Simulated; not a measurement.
# Ir3Rb, r2SCAN: a self-consistent calculation at fixed positions

Program: an electronic-structure code (development build), plane waves with its own PAW datasets. The cell is a known structure type with other elements put in, at an estimated volume. It was generated, and needn't be a real material.

## Input

Lengths are in Å, energies in eV and positions fractional. Keys for the starting density, mixing and convergence are left out.

```yaml
crystal:
  lattice:
    - [4.368787, 0.0, 0.0]
    - [0.0, 4.368787, 0.0]
    - [0.0, 0.0, 4.368787]
  atoms:
    - { symbol: Ir, position: [0.0, 0.5, 0.5] }
    - { symbol: Ir, position: [0.5, 0.0, 0.5] }
    - { symbol: Ir, position: [0.5, 0.5, 0.0] }
    - { symbol: Rb, position: [0.0, 0.0, 0.0] }
kpoints:
  mp_grid: { grid: [4, 4, 4], shift: [0.0, 0.0, 0.0] }
magnetization:
  spin_polarized: false
scf:
  occupations: { method: gaussian, width: 0.2386 }
  lower_state_search: "off"
hamiltonian:
  pseudopotentials: { kind: paw }
  xc: r2scan
basis:
  ecutwfc: 500
```

## Result

- Free energy: -39116.7834 eV per cell, -9779.1958 eV per atom (its zero depends on the PAW datasets)
- Energy extrapolated to zero smearing: -39116.6979 eV per cell
- Valence electrons: 60
- k-points at the start of the run: 10
- Spin: not polarised

Electrons near each atom are the smooth valence density's integral over a sphere (radii in Å: Ir 1.40, Rb 1.40). The spheres may overlap, only waves up to 11 Å⁻¹ are summed, and the values aren't ionic charges.

| Atom | Electrons |
|---|---|
| Ir 1 | 15.55 |
| Ir 2 | 15.55 |
| Ir 3 | 15.55 |
| Rb 4 | 7.73 |

Long-wave Fourier components of the smooth valence density, as its integral over the cell times exp(-iG·r), in electrons:

| h k l | d, Å | Re | Im |
|---|---|---|---|
| 0 0 1 | 4.369 | -6.94 | 0.00 |
| 0 1 0 | 4.369 | -6.94 | 0.00 |
| 1 0 0 | 4.369 | -6.94 | 0.00 |
| 0 1 1 | 3.089 | -5.88 | 0.00 |
| 0 1 -1 | 3.089 | -5.88 | 0.00 |
| 1 0 1 | 3.089 | -5.88 | 0.00 |
| 1 0 -1 | 3.089 | -5.88 | 0.00 |
| 1 1 0 | 3.089 | -5.88 | 0.00 |
| 1 -1 0 | 3.089 | -5.88 | 0.00 |
| 1 1 1 | 2.522 | 27.6 | 0.00 |
| 1 1 -1 | 2.522 | 27.6 | 0.00 |
| 1 -1 1 | 2.522 | 27.6 | 0.00 |
| 1 -1 -1 | 2.522 | 27.6 | 0.00 |
| 0 0 2 | 2.184 | 22.2 | 0.00 |

This state isn't known to be the ground state.
